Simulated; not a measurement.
# Rb2Ho2Cd2Te6, r2SCAN: a self-consistent calculation at fixed positions

Program: an electronic-structure code (development build), plane waves with its own PAW datasets. The cell is a known structure type with other elements put in, then strained and with its atoms displaced. It was generated, and needn't be a real material.

## Input

Lengths are in Å, energies in eV and positions fractional. Keys for the starting density, mixing and convergence are left out.

```yaml
crystal:
  lattice:
    - [4.251202, 0.013299, -0.027052]
    - [2.100622, -8.245039, -0.084682]
    - [0.070929, -0.099327, -11.543727]
  atoms:
    - { symbol: Rb, position: [0.29802, 0.495102, 0.752316] }
    - { symbol: Rb, position: [0.736557, 0.492986, 0.241244] }
    - { symbol: Ho, position: [0.517189, 0.004458, 0.511931] }
    - { symbol: Ho, position: [0.511354, 0.954124, 0.000337] }
    - { symbol: Cd, position: [0.993951, 0.920774, 0.234591] }
    - { symbol: Cd, position: [0.891123, 0.109271, 0.751094] }
    - { symbol: Te, position: [0.113678, 0.736205, 0.459009] }
    - { symbol: Te, position: [0.834308, 0.239051, 0.982532] }
    - { symbol: Te, position: [0.864247, 0.273606, 0.527795] }
    - { symbol: Te, position: [0.134028, 0.731761, 0.050749] }
    - { symbol: Te, position: [0.512301, 0.09096, 0.24531] }
    - { symbol: Te, position: [0.575069, 0.884932, 0.765785] }
kpoints:
  mp_grid: { grid: [5, 2, 2], shift: [0.5, 0.5, 0.0] }
magnetization:
  spin_polarized: false
scf:
  occupations: { method: fermi_dirac }
  lower_state_search: standard
hamiltonian:
  pseudopotentials: { kind: paw }
  xc: r2scan
basis:
  ecutwfc: 500
```

## Result

- Free energy: -87728.4329 eV per cell, -7310.7027 eV per atom (its zero depends on the PAW datasets)
- Energy extrapolated to zero smearing: -87728.0727 eV per cell
- Valence electrons: 196
- k-points at the start of the run: 10
- Spin: not polarised

Electrons near each atom are the smooth valence density's integral over a sphere (radii in Å: Rb 1.40, Ho 1.40, Cd 1.40, Te 1.40). The spheres may overlap, only waves up to 11 Å⁻¹ are summed, and the values aren't ionic charges.

| Atom | Electrons |
|---|---|
| Rb 1 | 7.45 |
| Rb 2 | 7.46 |
| Ho 3 | 18.83 |
| Ho 4 | 19.00 |
| Cd 5 | 19.18 |
| Cd 6 | 18.78 |
| Te 7 | 14.16 |
| Te 8 | 14.15 |
| Te 9 | 14.17 |
| Te 10 | 14.33 |
| Te 11 | 14.54 |
| Te 12 | 14.33 |

Long-wave Fourier components of the smooth valence density, as its integral over the cell times exp(-iG·r), in electrons:

| h k l | d, Å | Re | Im |
|---|---|---|---|
| 0 0 1 | 11.542 | 4.47 | -2.90 |
| 0 1 0 | 8.251 | 72.7 | 3.30 |
| 0 1 1 | 6.768 | 19.8 | 5.45 |
| 0 1 -1 | 6.658 | -10.6 | 7.92 |
| 0 0 2 | 5.771 | 9.49 | -7.70 |
| 0 1 2 | 4.768 | -5.54 | 0.91 |
| 0 1 -2 | 4.691 | -4.14 | 5.49 |
| 0 2 0 | 4.125 | 12.7 | 4.57 |
| 1 0 0 | 4.123 | 2.22 | 22.6 |
| 1 1 0 | 4.110 | 12.4 | 15.0 |
| 0 2 1 | 3.906 | 3.73 | 1.74 |
| 1 1 1 | 3.892 | 17.9 | -4.06 |
| 1 0 1 | 3.892 | -13.0 | -6.26 |
| 1 0 -1 | 3.873 | 7.49 | 7.82 |

This state isn't known to be the ground state.
